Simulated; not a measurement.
# Zn2W2O8, BLYP with spin-orbit coupling: a self-consistent calculation at fixed positions

Program: an electronic-structure code (development build), plane waves with its own PAW datasets. The cell matches entry 1567216 of the Crystallography Open Database, at 1.000 times its volume per atom.

## Input

Lengths are in Å, energies in eV and positions fractional. Keys for the starting density, mixing and convergence are left out.

```yaml
crystal:
  lattice:
    - [4.69482, 0.0, 0.0]
    - [0.0, 5.72249, 0.0]
    - [-0.05441, 0.0, 4.92855]
  atoms:
    - { symbol: Zn, position: [0.5, 0.68733, 0.25] }
    - { symbol: Zn, position: [0.5, 0.31267, 0.75] }
    - { symbol: W, position: [0.0, 0.18063, 0.25] }
    - { symbol: W, position: [0.0, 0.81937, 0.75] }
    - { symbol: O, position: [0.24389, 0.35643, 0.38851] }
    - { symbol: O, position: [0.75611, 0.35643, 0.11149] }
    - { symbol: O, position: [0.75611, 0.64357, 0.61149] }
    - { symbol: O, position: [0.24389, 0.64357, 0.88851] }
    - { symbol: O, position: [0.1995, 0.89387, 0.47628] }
    - { symbol: O, position: [0.8005, 0.89387, 0.02372] }
    - { symbol: O, position: [0.8005, 0.10613, 0.52372] }
    - { symbol: O, position: [0.1995, 0.10613, 0.97628] }
kpoints:
  mp_grid: { grid: [4, 3, 4], shift: [0.5, 0.0, 0.5] }
magnetization:
  noncollinear: true
  spin_orbit: true
scf:
  occupations: { method: fermi_dirac }
hamiltonian:
  pseudopotentials: { kind: paw_fr }
  xc: blyp
basis:
  ecutwfc: 420
```

## Result

- Free energy: -32078.0499 eV per cell, -2673.1708 eV per atom (its zero depends on the PAW datasets)
- Energy extrapolated to zero smearing: -32078.0499 eV per cell
- Valence electrons: 100
- k-points at the start of the run: 16
- Spin: spinor wavefunctions, with every site's spin moment under 0.01 μB

Electrons near each atom are the smooth valence density's integral over a sphere (radii in Å: Zn 1.40, W 1.40, O 0.95). The spheres may overlap, only waves up to 11 Å⁻¹ are summed, and the values aren't ionic charges.

| Atom | Electrons |
|---|---|
| Zn 1 | 11.05 |
| Zn 2 | 11.05 |
| W 3 | 15.52 |
| W 4 | 15.52 |
| O 5 | 5.95 |
| O 6 | 5.95 |
| O 7 | 5.95 |
| O 8 | 5.95 |
| O 9 | 5.99 |
| O 10 | 5.99 |
| O 11 | 5.99 |
| O 12 | 5.99 |

Long-wave Fourier components of the smooth valence density, as its integral over the cell times exp(-iG·r), in electrons:

| h k l | d, Å | Re | Im |
|---|---|---|---|
| 0 1 0 | 5.723 | 5.11 | 0.00 |
| 1 0 0 | 4.694 | 7.92 | 0.00 |
| 0 1 1 | 3.734 | -7.19 | 0.00 |
| 0 1 -1 | 3.734 | 7.19 | 0.00 |
| 1 1 0 | 3.630 | 18.5 | 0.00 |
| 1 -1 0 | 3.630 | 18.5 | 0.00 |
| 1 1 -1 | 2.934 | 28.0 | 0.00 |
| 1 -1 -1 | 2.934 | -28.0 | 0.00 |
| 1 1 1 | 2.911 | -27.4 | 0.00 |
| 1 -1 1 | 2.911 | 27.4 | 0.00 |
| 0 2 0 | 2.861 | -20.3 | 0.00 |
| 0 2 1 | 2.474 | -7.36 | 0.00 |
| 0 2 -1 | 2.474 | 7.36 | 0.00 |
| 0 0 2 | 2.464 | -8.64 | 0.00 |

This state isn't known to be the ground state.
